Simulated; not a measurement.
# O8FeW2Li2, a composed functional: a self-consistent calculation at fixed positions

Program: an electronic-structure code (development build), plane waves with its own PAW datasets. The cell is a known structure type with other elements put in, at an estimated volume. It was generated, and needn't be a real material.

## Input

Lengths are in Å, energies in eV and positions fractional. Keys for the starting density, mixing and convergence are left out.

```yaml
crystal:
  lattice:
    - [4.96516127, 0.0, 0.0]
    - [2.4462535, 5.13265359, 0.0]
    - [-0.15119998, 2.24193898, 5.49256677]
  atoms:
    - { symbol: O, position: [0.033, 0.2413, 0.9237] }
    - { symbol: O, position: [0.967, 0.7587, 0.0763] }
    - { symbol: Fe, position: [0.5, 0.0, 0.0] }
    - { symbol: W, position: [0.7374, 0.5335, 0.6644] }
    - { symbol: W, position: [0.2626, 0.4665, 0.3356] }
    - { symbol: O, position: [0.5492, 0.2783, 0.6668] }
    - { symbol: O, position: [0.4508, 0.7217, 0.3332] }
    - { symbol: O, position: [0.9554, 0.726, 0.5409] }
    - { symbol: O, position: [0.0446, 0.274, 0.4591] }
    - { symbol: O, position: [0.4868, 0.7506, 0.8065] }
    - { symbol: O, position: [0.5132, 0.2494, 0.1935] }
    - { symbol: Li, position: [0.977, 0.074, 0.257] }
    - { symbol: Li, position: [0.023, 0.926, 0.743] }
kpoints:
  mp_grid: { grid: [4, 4, 4], shift: [0.0, 0.5, 0.0] }
magnetization:
  spin_polarized: false
scf:
  occupations: { method: fermi_dirac }
  lower_state_search: "off"
hamiltonian:
  pseudopotentials: { kind: paw }
  xc: { exchange: { rpw86: 0.47, slater: 0.53 }, correlation: vwn5 }
basis:
  ecutwfc: 420
```

## Result

- Free energy: -30080.4975 eV per cell, -2313.8844 eV per atom (its zero depends on the PAW datasets)
- Energy extrapolated to zero smearing: -30080.4502 eV per cell
- Valence electrons: 98
- k-points at the start of the run: 32
- Spin: not polarised

Electrons near each atom are the smooth valence density's integral over a sphere (radii in Å: O 0.95, Fe 1.40, W 1.40, Li 1.40). The spheres may overlap, only waves up to 11 Å⁻¹ are summed, and the values aren't ionic charges.

| Atom | Electrons |
|---|---|
| O 1 | 5.75 |
| O 2 | 5.75 |
| Fe 3 | 15.52 |
| W 4 | 13.46 |
| W 5 | 13.46 |
| O 6 | 5.74 |
| O 7 | 5.74 |
| O 8 | 5.77 |
| O 9 | 5.77 |
| O 10 | 5.75 |
| O 11 | 5.75 |
| Li 12 | 3.33 |
| Li 13 | 3.33 |

Long-wave Fourier components of the smooth valence density, as its integral over the cell times exp(-iG·r), in electrons:

| h k l | d, Å | Re | Im |
|---|---|---|---|
| 0 0 1 | 5.493 | 0.15 | 0.00 |
| 0 1 0 | 4.752 | -5.09 | 0.00 |
| 0 1 1 | 4.542 | 21.9 | 0.00 |
| 1 1 0 | 4.405 | -11.9 | 0.00 |
| 1 0 0 | 4.395 | -10.5 | 0.00 |
| 1 0 -1 | 3.817 | 4.72 | 0.00 |
| 1 1 1 | 3.726 | 6.47 | 0.00 |
| 1 1 -1 | 3.205 | -25.6 | 0.00 |
| 1 0 1 | 3.143 | -24.2 | 0.00 |
| 0 1 -1 | 3.066 | 24.3 | 0.00 |
| 0 1 2 | 2.899 | 15.1 | 0.00 |
| 1 -1 -1 | 2.790 | -22.3 | 0.00 |
| 1 2 1 | 2.759 | -22.4 | 0.00 |
| 0 0 2 | 2.746 | 2.67 | 0.00 |

This state isn't known to be the ground state.
